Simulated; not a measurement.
# PtNi2Cl6, BLYP: a self-consistent calculation at fixed positions

Program: an electronic-structure code (development build), plane waves with its own PAW datasets. The cell is a known structure type with other elements put in, at an estimated volume. It was generated, and needn't be a real material.

## Input

Lengths are in Å, energies in eV and positions fractional. Keys for the starting density, mixing and convergence are left out.

```yaml
crystal:
  lattice:
    - [0.0, 4.538513, 4.538513]
    - [4.538513, 0.0, 4.538513]
    - [4.538513, 4.538513, 0.0]
  atoms:
    - { symbol: Pt, position: [0.0, 0.0, 0.0] }
    - { symbol: Ni, position: [0.25, 0.25, 0.25] }
    - { symbol: Ni, position: [0.75, 0.75, 0.75] }
    - { symbol: Cl, position: [0.76346, 0.23654, 0.23654] }
    - { symbol: Cl, position: [0.23654, 0.76346, 0.23654] }
    - { symbol: Cl, position: [0.23654, 0.76346, 0.76346] }
    - { symbol: Cl, position: [0.76346, 0.23654, 0.76346] }
    - { symbol: Cl, position: [0.23654, 0.23654, 0.76346] }
    - { symbol: Cl, position: [0.76346, 0.76346, 0.23654] }
kpoints:
  mp_grid: { grid: [4, 4, 4], shift: [0.0, 0.0, 0.0] }
magnetization:
  spin_polarized: false
scf:
  occupations: { method: cold, width: 0.1191 }
  lower_state_search: "off"
hamiltonian:
  pseudopotentials: { kind: paw }
  xc: blyp
basis:
  ecutwfc: 420
```

## Result

- Free energy: -30748.7315 eV per cell, -3416.5257 eV per atom (its zero depends on the PAW datasets)
- Energy extrapolated to zero smearing: -30748.7674 eV per cell
- Valence electrons: 96
- k-points at the start of the run: 8
- Spin: not polarised

Electrons near each atom are the smooth valence density's integral over a sphere (radii in Å: Pt 1.40, Ni 1.38, Cl 1.28). The spheres may overlap, only waves up to 11 Å⁻¹ are summed, and the values aren't ionic charges.

| Atom | Electrons |
|---|---|
| Pt 1 | 18.18 |
| Ni 2 | 16.73 |
| Ni 3 | 16.73 |
| Cl 4 | 6.39 |
| Cl 5 | 6.39 |
| Cl 6 | 6.39 |
| Cl 7 | 6.39 |
| Cl 8 | 6.39 |
| Cl 9 | 6.39 |

Long-wave Fourier components of the smooth valence density, as its integral over the cell times exp(-iG·r), in electrons:

| h k l | d, Å | Re | Im |
|---|---|---|---|
| 0 0 1 | 5.241 | 17.7 | 0.00 |
| 0 1 0 | 5.241 | 17.7 | 0.00 |
| 1 0 0 | 5.241 | 17.7 | 0.00 |
| 1 1 1 | 5.241 | 17.7 | 0.00 |
| 0 1 1 | 4.538 | -6.83 | 0.00 |
| 1 0 1 | 4.538 | -6.83 | 0.00 |
| 1 1 0 | 4.538 | -6.83 | 0.00 |
| 0 1 -1 | 3.209 | 31.7 | 0.00 |
| 1 0 -1 | 3.209 | 31.7 | 0.00 |
| 1 1 2 | 3.209 | 31.7 | 0.00 |
| 1 2 1 | 3.209 | 31.7 | 0.00 |
| 1 -1 0 | 3.209 | 31.7 | 0.00 |
| 2 1 1 | 3.209 | 31.7 | 0.00 |
| 0 1 2 | 2.737 | 9.36 | 0.00 |

This state isn't known to be the ground state.
